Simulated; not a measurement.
# YbTe, PBE with spin-orbit coupling: a self-consistent calculation at fixed positions

Program: an electronic-structure code (development build), plane waves with its own PAW datasets. The cell matches entry 1527816 of the Crystallography Open Database, at 1.001 times its volume per atom.

## Input

Lengths are in Å, energies in eV and positions fractional. Keys for the starting density, mixing and convergence are left out.

```yaml
crystal:
  lattice:
    - [0.0, 3.18640739, 3.18640739]
    - [3.18640739, 0.0, 3.18640739]
    - [3.18640739, 3.18640739, 0.0]
  atoms:
    - { symbol: Yb, position: [0.0, 0.0, 0.0], spin: 1, spin_axis: [-0.89218, 0.1967, -0.40659] }
    - { symbol: Te, position: [0.5, 0.5, 0.5] }
kpoints:
  mp_grid: { grid: [5, 5, 5], shift: [0.0, 0.0, 0.0] }
magnetization:
  noncollinear: true
  spin_orbit: true
scf:
  occupations: { method: fermi_dirac, width: 0.0277 }
hamiltonian:
  pseudopotentials: { kind: paw_fr }
  xc: pbe
basis:
  ecutwfc: 420
```

## Result

- Free energy: -20796.6108 eV per cell, -10398.3054 eV per atom (its zero depends on the PAW datasets)
- Energy extrapolated to zero smearing: -20796.6055 eV per cell
- Valence electrons: 40
- k-points at the start of the run: 63
- Spin: spinor wavefunctions, with every site's spin moment under 0.01 μB

Electrons near each atom are the smooth valence density's integral over a sphere (radii in Å: Yb 1.40, Te 1.40). The spheres may overlap, only waves up to 11 Å⁻¹ are summed, and the values aren't ionic charges.

| Atom | Electrons |
|---|---|
| Yb 1 | 21.97 |
| Te 2 | 14.23 |

Long-wave Fourier components of the smooth valence density, as its integral over the cell times exp(-iG·r), in electrons:

| h k l | d, Å | Re | Im |
|---|---|---|---|
| 0 1 0 | 3.679 | 7.19 | 0.00 |
| 1 0 0 | 3.679 | 7.19 | 0.00 |
| 1 1 1 | 3.679 | 7.19 | 0.00 |
| 0 0 1 | 3.679 | 7.19 | 0.00 |
| 0 1 1 | 3.186 | 26.9 | 0.00 |
| 1 0 1 | 3.186 | 26.9 | 0.00 |
| 1 1 0 | 3.186 | 26.9 | 0.00 |
| 0 1 -1 | 2.253 | 20.4 | 0.00 |
| 1 0 -1 | 2.253 | 20.4 | 0.00 |
| 1 2 1 | 2.253 | 20.4 | 0.00 |
| 1 -1 0 | 2.253 | 20.4 | 0.00 |
| 2 1 1 | 2.253 | 20.4 | 0.00 |
| 1 1 2 | 2.253 | 20.4 | 0.00 |
| 0 2 1 | 1.921 | 5.87 | 0.00 |

This state isn't known to be the ground state.
